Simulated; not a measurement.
# SiAs, PBE: a self-consistent calculation at fixed positions

Program: an electronic-structure code (development build), plane waves with its own PAW datasets. The cell is a known structure type with other elements put in, then strained and with its atoms displaced. It was generated, and needn't be a real material.

## Input

Lengths are in Å, energies in eV and positions fractional. Keys for the starting density, mixing and convergence are left out.

```yaml
crystal:
  lattice:
    - [-0.009614, 2.72245, 2.775104]
    - [2.437305, -0.022741, 2.788231]
    - [2.425354, 2.723626, -0.01079]
  atoms:
    - { symbol: Si, position: [0.02772, 0.97925, 0.977582] }
    - { symbol: As, position: [0.209672, 0.278064, 0.244488] }
kpoints:
  mp_grid: { grid: [6, 6, 6], shift: [0.5, 0.5, 0.5] }
magnetization:
  spin_polarized: false
scf:
  occupations: { method: fermi_dirac }
  lower_state_search: "off"
hamiltonian:
  pseudopotentials: { kind: paw }
  xc: pbe
basis:
  ecutwfc: 420
```

## Result

- Free energy: -5490.6889 eV per cell, -2745.3444 eV per atom (its zero depends on the PAW datasets)
- Energy extrapolated to zero smearing: -5490.6665 eV per cell
- Valence electrons: 19
- k-points at the start of the run: 108
- Spin: not polarised

Electrons near each atom are the smooth valence density's integral over a sphere (radii in Å: Si 1.40, As 1.40). The spheres may overlap, only waves up to 11 Å⁻¹ are summed, and the values aren't ionic charges.

| Atom | Electrons |
|---|---|
| Si 1 | 3.78 |
| As 2 | 14.58 |

Long-wave Fourier components of the smooth valence density, as its integral over the cell times exp(-iG·r), in electrons:

| h k l | d, Å | Re | Im |
|---|---|---|---|
| 0 1 0 | 3.064 | -0.68 | -9.88 |
| 1 0 0 | 3.046 | 3.62 | -10.0 |
| 0 0 1 | 3.045 | 1.45 | -10.0 |
| 1 1 1 | 3.030 | -0.03 | 10.2 |
| 1 1 0 | 2.787 | -8.70 | -0.77 |
| 1 0 1 | 2.734 | -8.27 | -2.72 |
| 0 1 1 | 2.436 | -8.09 | 1.35 |
| 0 1 -1 | 1.960 | 6.88 | -1.47 |
| 2 1 1 | 1.943 | 6.55 | 2.49 |
| 1 2 1 | 1.835 | 6.39 | -0.44 |
| 1 0 -1 | 1.833 | 6.30 | 1.43 |
| 1 -1 0 | 1.827 | 5.82 | 2.71 |
| 1 1 2 | 1.811 | 6.23 | 0.91 |
| 1 2 0 | 1.660 | 0.33 | 5.66 |

This state isn't known to be the ground state.
